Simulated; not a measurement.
# O7SrAl2B2, a composed functional: a self-consistent calculation at fixed positions

Program: an electronic-structure code (development build), plane waves with its own PAW datasets. The cell is a known structure type with other elements put in, at an estimated volume, with no exact symmetry. It was generated, and needn't be a real material.

## Input

Lengths are in Å, energies in eV and positions fractional. Keys for the starting density, mixing and convergence are left out.

```yaml
crystal:
  lattice:
    - [2.47335626, 4.25652273, -0.0091268]
    - [-2.45062157, 4.24339676, -0.01083535]
    - [-0.00479841, -2.85205491, 7.99076336]
  atoms:
    - { symbol: O, position: [0.515315, 0.497123, 0.495386] }
    - { symbol: O, position: [0.28529, 0.947185, 0.788603] }
    - { symbol: O, position: [0.501845, 0.290204, 0.784952] }
    - { symbol: O, position: [0.943974, 0.520808, 0.80846] }
    - { symbol: O, position: [0.519647, 0.999509, 0.197313] }
    - { symbol: O, position: [0.055031, 0.642238, 0.186598] }
    - { symbol: O, position: [0.657779, 0.517557, 0.214271] }
    - { symbol: Sr, position: [0.016326, 0.006302, 0.007574] }
    - { symbol: Al, position: [0.589773, 0.557389, 0.69961] }
    - { symbol: Al, position: [0.445209, 0.406438, 0.287795] }
    - { symbol: B, position: [0.767727, 0.703614, 0.214163] }
    - { symbol: B, position: [0.269256, 0.238873, 0.790984] }
kpoints:
  mp_grid: { grid: [4, 4, 3], shift: [0.0, 0.5, 0.0] }
magnetization:
  spin_polarized: false
scf:
  occupations: { method: fermi_dirac }
  lower_state_search: "off"
hamiltonian:
  pseudopotentials: { kind: paw }
  xc: { exchange: pbe, correlation: pbe }
basis:
  ecutwfc: 420
```

## Result

- Free energy: -8918.4746 eV per cell, -743.2062 eV per atom (its zero depends on the PAW datasets)
- Energy extrapolated to zero smearing: -8918.4746 eV per cell
- Valence electrons: 64
- k-points at the start of the run: 24
- Spin: not polarised

Electrons near each atom are the smooth valence density's integral over a sphere (radii in Å: O 0.95, Sr 1.40, Al 1.40, B 1.15). The spheres may overlap, only waves up to 11 Å⁻¹ are summed, and the values aren't ionic charges.

| Atom | Electrons |
|---|---|
| O 1 | 5.91 |
| O 2 | 5.92 |
| O 3 | 5.95 |
| O 4 | 5.89 |
| O 5 | 5.96 |
| O 6 | 5.96 |
| O 7 | 6.08 |
| Sr 8 | 8.03 |
| Al 9 | 4.54 |
| Al 10 | 4.71 |
| B 11 | 5.90 |
| B 12 | 5.10 |

Long-wave Fourier components of the smooth valence density, as its integral over the cell times exp(-iG·r), in electrons:

| h k l | d, Å | Re | Im |
|---|---|---|---|
| 0 0 1 | 7.984 | 12.9 | -0.39 |
| 1 0 0 | 4.203 | -5.68 | 0.13 |
| 1 1 -1 | 4.188 | -6.60 | -0.76 |
| 0 1 0 | 4.183 | -6.18 | 1.43 |
| 1 0 -1 | 4.025 | 3.12 | -2.54 |
| 0 1 -1 | 4.010 | 1.02 | -1.10 |
| 1 1 0 | 3.999 | 1.62 | -1.89 |
| 0 0 2 | 3.992 | -18.9 | -1.38 |
| 1 0 1 | 3.474 | 18.9 | -0.01 |
| 1 1 -2 | 3.473 | 15.0 | -0.41 |
| 0 1 1 | 3.461 | 17.7 | 3.08 |
| 1 0 -2 | 3.191 | 2.52 | -0.70 |
| 0 1 -2 | 3.184 | -0.69 | -0.13 |
| 1 1 1 | 3.172 | -1.53 | 0.89 |

This state isn't known to be the ground state.
